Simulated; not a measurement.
# Al2Sb2Ba3, a composed functional: a self-consistent calculation at fixed positions

Program: an electronic-structure code (development build), plane waves with its own PAW datasets. The cell is a slab in vacuum. It was generated, and needn't be a real material.

## Input

Lengths are in Å, energies in eV and positions fractional. Keys for the starting density, mixing and convergence are left out.

```yaml
crystal:
  lattice:
    - [10.623866, 0.0, 0.0]
    - [0.939807, -4.436436, 0.0]
    - [0.0, 0.0, 13.124122]
  atoms:
    - { symbol: Al, position: [0.939598, 0.03312, 0.176621] }
    - { symbol: Al, position: [0.177354, 0.93312, 0.118965] }
    - { symbol: Sb, position: [0.800597, 0.629918, 0.213657] }
    - { symbol: Sb, position: [0.294126, 0.399882, 0.111282] }
    - { symbol: Ba, position: [0.086495, 0.425964, 0.333246] }
    - { symbol: Ba, position: [0.434019, 0.745999, 0.279922] }
    - { symbol: Ba, position: [0.63819, 0.183745, 0.026661] }
kpoints:
  mp_grid: { grid: [2, 4, 1], shift: [0.5, 0.0, 0.0] }
magnetization:
  spin_polarized: false
scf:
  occupations: { method: fermi_dirac, width: 0.0185 }
  lower_state_search: "off"
hamiltonian:
  pseudopotentials: { kind: paw }
  xc: { exchange: r2scan, correlation: pbe }
basis:
  ecutwfc: 500
```

## Result

- Free energy: -31970.5999 eV per cell, -4567.2286 eV per atom (its zero depends on the PAW datasets)
- Energy extrapolated to zero smearing: -31970.5984 eV per cell
- Valence electrons: 66
- k-points at the start of the run: 4
- Spin: not polarised

Electrons near each atom are the smooth valence density's integral over a sphere (radii in Å: Al 1.40, Sb 1.40, Ba 1.40). The spheres may overlap, only waves up to 11 Å⁻¹ are summed, and the values aren't ionic charges.

| Atom | Electrons |
|---|---|
| Al 1 | 1.98 |
| Al 2 | 2.07 |
| Sb 3 | 13.15 |
| Sb 4 | 13.27 |
| Ba 5 | 7.37 |
| Ba 6 | 7.36 |
| Ba 7 | 7.32 |

Long-wave Fourier components of the smooth valence density, as its integral over the cell times exp(-iG·r), in electrons:

| h k l | d, Å | Re | Im |
|---|---|---|---|
| 0 0 1 | 13.124 | 20.6 | -46.8 |
| 1 0 0 | 10.393 | -1.93 | -3.20 |
| 1 0 1 | 8.148 | -9.56 | -1.86 |
| 1 0 -1 | 8.148 | -5.12 | 2.90 |
| 0 0 2 | 6.562 | -14.6 | -16.2 |
| 1 0 2 | 5.549 | -8.39 | -0.19 |
| 1 0 -2 | 5.549 | -4.73 | -8.08 |
| 2 0 0 | 5.197 | -14.1 | 6.40 |
| 2 0 1 | 4.832 | -3.24 | 11.2 |
| 2 0 -1 | 4.832 | -22.9 | -7.41 |
| 0 1 0 | 4.436 | -17.5 | 0.01 |
| 1 1 0 | 4.425 | -12.7 | 5.61 |
| 0 0 3 | 4.375 | -1.27 | 0.37 |
| 0 1 1 | 4.203 | 3.40 | 7.71 |

This state isn't known to be the ground state.
